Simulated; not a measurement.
# Cl2Ru4, PBE: a self-consistent calculation at fixed positions

Program: an electronic-structure code (development build), plane waves with its own PAW datasets. The cell is a known structure type with other elements put in, then strained and with its atoms displaced. It was generated, and needn't be a real material.

## Input

Lengths are in Å, energies in eV and positions fractional. Keys for the starting density, mixing and convergence are left out.

```yaml
crystal:
  lattice:
    - [0.039703, 3.923312, 4.105599]
    - [3.809838, 0.083164, 4.062137]
    - [3.800791, 3.870804, 0.092211]
  atoms:
    - { symbol: Cl, position: [0.029306, 0.995432, 0.982344] }
    - { symbol: Cl, position: [0.223274, 0.280244, 0.222281] }
    - { symbol: Ru, position: [0.607627, 0.645275, 0.642042] }
    - { symbol: Ru, position: [0.110069, 0.634996, 0.606204] }
    - { symbol: Ru, position: [0.624515, 0.625131, 0.129011] }
    - { symbol: Ru, position: [0.606019, 0.098943, 0.646269] }
kpoints:
  mp_grid: { grid: [4, 4, 4], shift: [0.0, 0.5, 0.0] }
magnetization:
  spin_polarized: false
scf:
  occupations: { method: fermi_dirac }
  lower_state_search: "off"
hamiltonian:
  pseudopotentials: { kind: paw }
  xc: pbe
basis:
  ecutwfc: 420
```

## Result

- Free energy: -25665.3561 eV per cell, -4277.5594 eV per atom (its zero depends on the PAW datasets)
- Energy extrapolated to zero smearing: -25665.1114 eV per cell
- Valence electrons: 78
- k-points at the start of the run: 32
- Spin: not polarised

Electrons near each atom are the smooth valence density's integral over a sphere (radii in Å: Cl 1.28, Ru 1.40). The spheres may overlap, only waves up to 11 Å⁻¹ are summed, and the values aren't ionic charges.

| Atom | Electrons |
|---|---|
| Cl 1 | 6.04 |
| Cl 2 | 6.04 |
| Ru 3 | 14.83 |
| Ru 4 | 14.80 |
| Ru 5 | 14.84 |
| Ru 6 | 14.88 |

Long-wave Fourier components of the smooth valence density, as its integral over the cell times exp(-iG·r), in electrons:

| h k l | d, Å | Re | Im |
|---|---|---|---|
| 1 1 1 | 4.571 | -9.73 | -16.4 |
| 1 0 0 | 4.509 | -13.0 | 10.5 |
| 0 1 0 | 4.446 | -10.4 | 15.9 |
| 0 0 1 | 4.434 | -10.6 | 13.8 |
| 1 1 0 | 4.036 | -3.98 | -1.10 |
| 1 0 1 | 3.854 | -2.12 | -2.08 |
| 0 1 1 | 3.785 | -2.18 | 1.02 |
| 2 1 1 | 2.836 | 6.13 | 0.56 |
| 1 2 1 | 2.778 | 6.89 | -0.12 |
| 1 0 -1 | 2.744 | 5.55 | 3.14 |
| 0 1 -1 | 2.740 | 6.15 | -5.91 |
| 1 1 2 | 2.711 | 5.82 | 6.05 |
| 1 -1 0 | 2.690 | 5.61 | 1.60 |
| 2 2 1 | 2.442 | 15.4 | -10.5 |

This state isn't known to be the ground state.
